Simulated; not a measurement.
# RbF3Fe, HSE06: a self-consistent calculation at fixed positions

Program: an electronic-structure code (development build), plane waves with its own PAW datasets. The cell is a known structure type with other elements put in, at an estimated volume. It was generated, and needn't be a real material.

## Input

Lengths are in Å, energies in eV and positions fractional. Keys for the starting density, mixing and convergence are left out.

```yaml
crystal:
  lattice:
    - [4.146379, 0.0, 0.0]
    - [0.0, 4.146379, 0.0]
    - [0.0, 0.0, 4.146379]
  atoms:
    - { symbol: Rb, position: [0.0, 0.0, 0.0] }
    - { symbol: F, position: [0.5, 0.5, 0.0] }
    - { symbol: F, position: [0.0, 0.5, 0.5] }
    - { symbol: F, position: [0.5, 0.0, 0.5] }
    - { symbol: Fe, position: [0.5, 0.5, 0.5], spin: 4.0 }
kpoints:
  mp_grid: { grid: [4, 4, 4], shift: [0, 0, 0] }
magnetization:
  spin_polarized: true
scf:
  occupations: { method: fermi_dirac }
hamiltonian:
  pseudopotentials: { kind: paw }
  xc: hse06
basis:
  ecutwfc: 420
```

## Result

- Free energy: -10178.2065 eV per cell, -2035.6413 eV per atom (its zero depends on the PAW datasets)
- Energy extrapolated to zero smearing: -10178.2065 eV per cell
- Valence electrons: 46
- k-points at the start of the run: 10
- Spin: collinear
- Total spin moment of the cell: about 4.0 μB

Electrons near each atom are the smooth valence density's integral over a sphere (radii in Å: Rb 1.40, F 0.96, Fe 1.40). The spheres may overlap, only waves up to 11 Å⁻¹ are summed, and the values aren't ionic charges. The spin moments are the program's own, from other spheres that don't overlap.

| Atom | Electrons | Spin moment, μB |
|---|---|---|
| Rb 1 | 7.49 | 0.00 |
| F 2 | 6.77 | 0.06 |
| F 3 | 6.77 | 0.05 |
| F 4 | 6.77 | 0.06 |
| Fe 5 | 15.32 | 3.51 |

Long-wave Fourier components of the smooth valence density, as its integral over the cell times exp(-iG·r), in electrons:

| h k l | d, Å | Re | Im |
|---|---|---|---|
| 0 0 1 | 4.146 | -13.5 | 0.00 |
| 0 1 0 | 4.146 | -13.5 | 0.00 |
| 1 0 0 | 4.146 | -13.4 | 0.00 |
| 0 1 1 | 2.932 | 9.85 | 0.00 |
| 0 1 -1 | 2.932 | 9.66 | 0.00 |
| 1 0 1 | 2.932 | 9.72 | 0.00 |
| 1 0 -1 | 2.932 | 9.72 | 0.00 |
| 1 1 0 | 2.932 | 9.72 | 0.00 |
| 1 -1 0 | 2.932 | 9.72 | 0.00 |
| 1 1 1 | 2.394 | 7.28 | 0.00 |
| 1 1 -1 | 2.394 | 7.41 | 0.00 |
| 1 -1 1 | 2.394 | 7.41 | 0.00 |
| 1 -1 -1 | 2.394 | 7.28 | 0.00 |
| 0 0 2 | 2.073 | 23.4 | 0.00 |

This state isn't known to be the ground state. A hybrid can settle in a wrong state on a partly filled d or f shell, so these values are doubtful.
